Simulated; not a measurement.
# Sb2FO4Lu, a composed functional: a self-consistent calculation at fixed positions

Program: an electronic-structure code (development build), plane waves with its own PAW datasets. The cell is a known structure type with other elements put in, at an estimated volume. It was generated, and needn't be a real material.

## Input

Lengths are in Å, energies in eV and positions fractional. Keys for the starting density, mixing and convergence are left out.

```yaml
crystal:
  lattice:
    - [3.535287, 0.0, 0.0]
    - [0.0, 3.535287, 0.0]
    - [0.0, 0.0, 8.715645]
  atoms:
    - { symbol: Sb, position: [0.5, 0.5, 0.7428] }
    - { symbol: Sb, position: [0.5, 0.5, 0.2572] }
    - { symbol: F, position: [0.0, 0.0, 0.5] }
    - { symbol: O, position: [0.5, 0.0, 0.86] }
    - { symbol: O, position: [0.0, 0.5, 0.86] }
    - { symbol: O, position: [0.5, 0.0, 0.14] }
    - { symbol: O, position: [0.0, 0.5, 0.14] }
    - { symbol: Lu, position: [0.0, 0.0, 0.0] }
kpoints:
  mp_grid: { grid: [5, 5, 2], shift: [0.5, 0.5, 0.5] }
magnetization:
  spin_polarized: false
scf:
  occupations: { method: fermi_dirac }
  lower_state_search: "off"
hamiltonian:
  pseudopotentials: { kind: paw }
  xc:
    exchange: { pbe: { weight: 1.0, kappa: 1.002, mu: 0.1997 } }
    correlation: lda
basis:
  ecutwfc: 420
```

## Result

- Free energy: -30963.6039 eV per cell, -3870.4505 eV per atom (its zero depends on the PAW datasets)
- Energy extrapolated to zero smearing: -30963.6039 eV per cell
- Valence electrons: 86
- k-points at the start of the run: 6
- Spin: not polarised

Electrons near each atom are the smooth valence density's integral over a sphere (radii in Å: Sb 1.40, F 0.96, O 0.95, Lu 1.40). The spheres may overlap, only waves up to 11 Å⁻¹ are summed, and the values aren't ionic charges.

| Atom | Electrons |
|---|---|
| Sb 1 | 13.39 |
| Sb 2 | 13.39 |
| F 3 | 6.63 |
| O 4 | 5.96 |
| O 5 | 5.96 |
| O 6 | 5.96 |
| O 7 | 5.96 |
| Lu 8 | 23.71 |

Long-wave Fourier components of the smooth valence density, as its integral over the cell times exp(-iG·r), in electrons:

| h k l | d, Å | Re | Im |
|---|---|---|---|
| 0 0 1 | 8.716 | 30.2 | 0.00 |
| 0 0 2 | 4.358 | 0.90 | 0.00 |
| 0 1 0 | 3.535 | 5.09 | 0.00 |
| 1 0 0 | 3.535 | 5.09 | 0.00 |
| 0 1 1 | 3.276 | 13.4 | 0.00 |
| 0 1 -1 | 3.276 | 13.4 | 0.00 |
| 1 0 1 | 3.276 | 13.4 | 0.00 |
| 1 0 -1 | 3.276 | 13.4 | 0.00 |
| 0 0 3 | 2.905 | -1.79 | 0.00 |
| 0 1 2 | 2.745 | 38.1 | 0.00 |
| 0 1 -2 | 2.745 | 38.1 | 0.00 |
| 1 0 2 | 2.745 | 38.1 | 0.00 |
| 1 0 -2 | 2.745 | 38.1 | 0.00 |
| 1 1 0 | 2.500 | 19.3 | 0.00 |

This state isn't known to be the ground state.
